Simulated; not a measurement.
# Au4P6, PBE with spin-orbit coupling: a self-consistent calculation at fixed positions

Program: an electronic-structure code (development build), plane waves with its own PAW datasets. The cell is strained, with displaced atoms. It was generated, and needn't be a real material.

## Input

Lengths are in Å, energies in eV and positions fractional. Keys for the starting density, mixing and convergence are left out.

```yaml
crystal:
  lattice:
    - [5.810178, 0.011446, -0.004881]
    - [2.890994, -7.108808, 0.075832]
    - [1.464977, 0.050966, -4.407087]
  atoms:
    - { symbol: Au, position: [0.133131, 0.773737, 0.013712] }
    - { symbol: Au, position: [0.933091, 0.215785, 0.991049] }
    - { symbol: Au, position: [0.535593, 0.483051, 0.537437] }
    - { symbol: Au, position: [0.94423, 0.500291, 0.535346] }
    - { symbol: P, position: [0.711157, 0.983411, 0.504258] }
    - { symbol: P, position: [0.339878, 0.00813, 0.491749] }
    - { symbol: P, position: [0.544362, 0.232091, 0.847665] }
    - { symbol: P, position: [0.193516, 0.234105, 0.192476] }
    - { symbol: P, position: [0.491427, 0.756586, 0.192797] }
    - { symbol: P, position: [0.767521, 0.784594, 0.808118] }
kpoints:
  mp_grid: { grid: [4, 3, 4], shift: [0.0, 0.5, 0.5] }
magnetization:
  noncollinear: true
  spin_orbit: true
scf:
  occupations: { method: fermi_dirac }
hamiltonian:
  pseudopotentials: { kind: paw_fr }
  xc: pbe
basis:
  ecutwfc: 420
```

## Result

- Free energy: -57279.7108 eV per cell, -5727.9711 eV per atom (its zero depends on the PAW datasets)
- Energy extrapolated to zero smearing: -57279.6912 eV per cell
- Valence electrons: 106
- k-points at the start of the run: 24
- Spin: spinor wavefunctions, with every site's spin moment under 0.01 μB

Electrons near each atom are the smooth valence density's integral over a sphere (radii in Å: Au 1.40, P 1.39). The spheres may overlap, only waves up to 11 Å⁻¹ are summed, and the values aren't ionic charges.

| Atom | Electrons |
|---|---|
| Au 1 | 17.82 |
| Au 2 | 18.14 |
| Au 3 | 18.06 |
| Au 4 | 18.09 |
| P 5 | 5.10 |
| P 6 | 4.95 |
| P 7 | 4.95 |
| P 8 | 5.53 |
| P 9 | 5.01 |
| P 10 | 5.35 |

Long-wave Fourier components of the smooth valence density, as the integral over the cell of the density times exp(-iG·r), in electrons:

| h k l | d, Å | Re | Im |
|---|---|---|---|
| 0 1 0 | 7.113 | -18.1 | -1.40 |
| 1 1 0 | 5.145 | 14.6 | -11.3 |
| 1 0 0 | 5.134 | 16.7 | 5.01 |
| 0 0 1 | 4.405 | -0.34 | 5.91 |
| 1 0 1 | 3.993 | 14.1 | -13.1 |
| 1 1 1 | 3.954 | 16.4 | 2.91 |
| 0 1 -1 | 3.782 | 25.3 | 6.77 |
| 0 1 1 | 3.709 | 29.0 | -4.98 |
| 1 2 0 | 3.600 | -15.5 | 6.82 |
| 1 -1 0 | 3.589 | -9.08 | -4.93 |
| 0 2 0 | 3.557 | -2.88 | 1.63 |
| 1 -1 1 | 3.146 | -4.41 | 10.6 |
| 1 2 1 | 3.090 | -5.97 | -3.00 |
| 1 1 -1 | 2.953 | 18.5 | 2.30 |

This state isn't known to be the ground state.
